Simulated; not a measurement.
# Pb4F8, a composed functional: a self-consistent calculation at fixed positions

Program: an electronic-structure code (development build), plane waves with its own PAW datasets. The cell is strained, with displaced atoms. It was generated, and needn't be a real material.

## Input

Lengths are in Å, energies in eV and positions fractional. Keys for the starting density, mixing and convergence are left out.

```yaml
crystal:
  lattice:
    - [7.648711, -0.084036, 0.10797]
    - [-0.070732, 6.246945, 0.163979]
    - [0.055019, 0.099277, 3.715437]
  atoms:
    - { symbol: Pb, position: [0.073676, 0.237705, 0.28238] }
    - { symbol: Pb, position: [0.867511, 0.749203, 0.694903] }
    - { symbol: Pb, position: [0.5877, 0.263989, 0.736206] }
    - { symbol: Pb, position: [0.384425, 0.767834, 0.265977] }
    - { symbol: F, position: [0.094771, 0.890043, 0.278019] }
    - { symbol: F, position: [0.880067, 0.11867, 0.758123] }
    - { symbol: F, position: [0.598631, 0.673424, 0.762152] }
    - { symbol: F, position: [0.417727, 0.348061, 0.283749] }
    - { symbol: F, position: [0.795946, 0.429907, 0.247337] }
    - { symbol: F, position: [0.17481, 0.565725, 0.820283] }
    - { symbol: F, position: [0.286333, 0.030344, 0.779623] }
    - { symbol: F, position: [0.692631, 0.981801, 0.231569] }
kpoints:
  mp_grid: { grid: [3, 3, 5], shift: [0.0, 0.5, 0.0] }
magnetization:
  spin_polarized: false
scf:
  occupations: { method: fermi_dirac }
  lower_state_search: "off"
hamiltonian:
  pseudopotentials: { kind: paw }
  xc: { exchange: r2scan, correlation: pbesol }
basis:
  ecutwfc: 500
```

## Result

- Free energy: -54237.9242 eV per cell, -4519.8270 eV per atom (its zero depends on the PAW datasets)
- Energy extrapolated to zero smearing: -54237.9242 eV per cell
- Valence electrons: 112
- k-points at the start of the run: 23
- Spin: not polarised

Electrons near each atom are the smooth valence density's integral over a sphere (radii in Å: Pb 1.40, F 0.96). The spheres may overlap, only waves up to 11 Å⁻¹ are summed, and the values aren't ionic charges.

| Atom | Electrons |
|---|---|
| Pb 1 | 11.81 |
| Pb 2 | 11.87 |
| Pb 3 | 11.82 |
| Pb 4 | 11.73 |
| F 5 | 6.79 |
| F 6 | 6.77 |
| F 7 | 6.79 |
| F 8 | 6.76 |
| F 9 | 6.73 |
| F 10 | 6.70 |
| F 11 | 6.72 |
| F 12 | 6.72 |

Long-wave Fourier components of the smooth valence density, as its integral over the cell times exp(-iG·r), in electrons:

| h k l | d, Å | Re | Im |
|---|---|---|---|
| 1 0 0 | 7.645 | -0.14 | 3.46 |
| 0 1 0 | 6.239 | 5.22 | -0.50 |
| 1 -1 0 | 4.890 | 3.29 | -0.99 |
| 1 1 0 | 4.779 | 8.13 | -2.10 |
| 2 0 0 | 3.822 | -1.26 | -0.47 |
| 0 0 1 | 3.710 | -3.49 | -0.75 |
| 1 0 1 | 3.378 | -12.6 | -3.66 |
| 1 0 -1 | 3.300 | 9.53 | -0.45 |
| 2 -1 0 | 3.294 | 6.97 | 7.56 |
| 0 1 1 | 3.267 | -5.39 | -1.35 |
| 2 1 0 | 3.226 | -11.5 | -5.64 |
| 0 2 0 | 3.119 | -16.0 | 1.82 |
| 0 1 -1 | 3.117 | 3.61 | 1.51 |
| 1 1 1 | 3.019 | -13.0 | -4.23 |

This state isn't known to be the ground state.
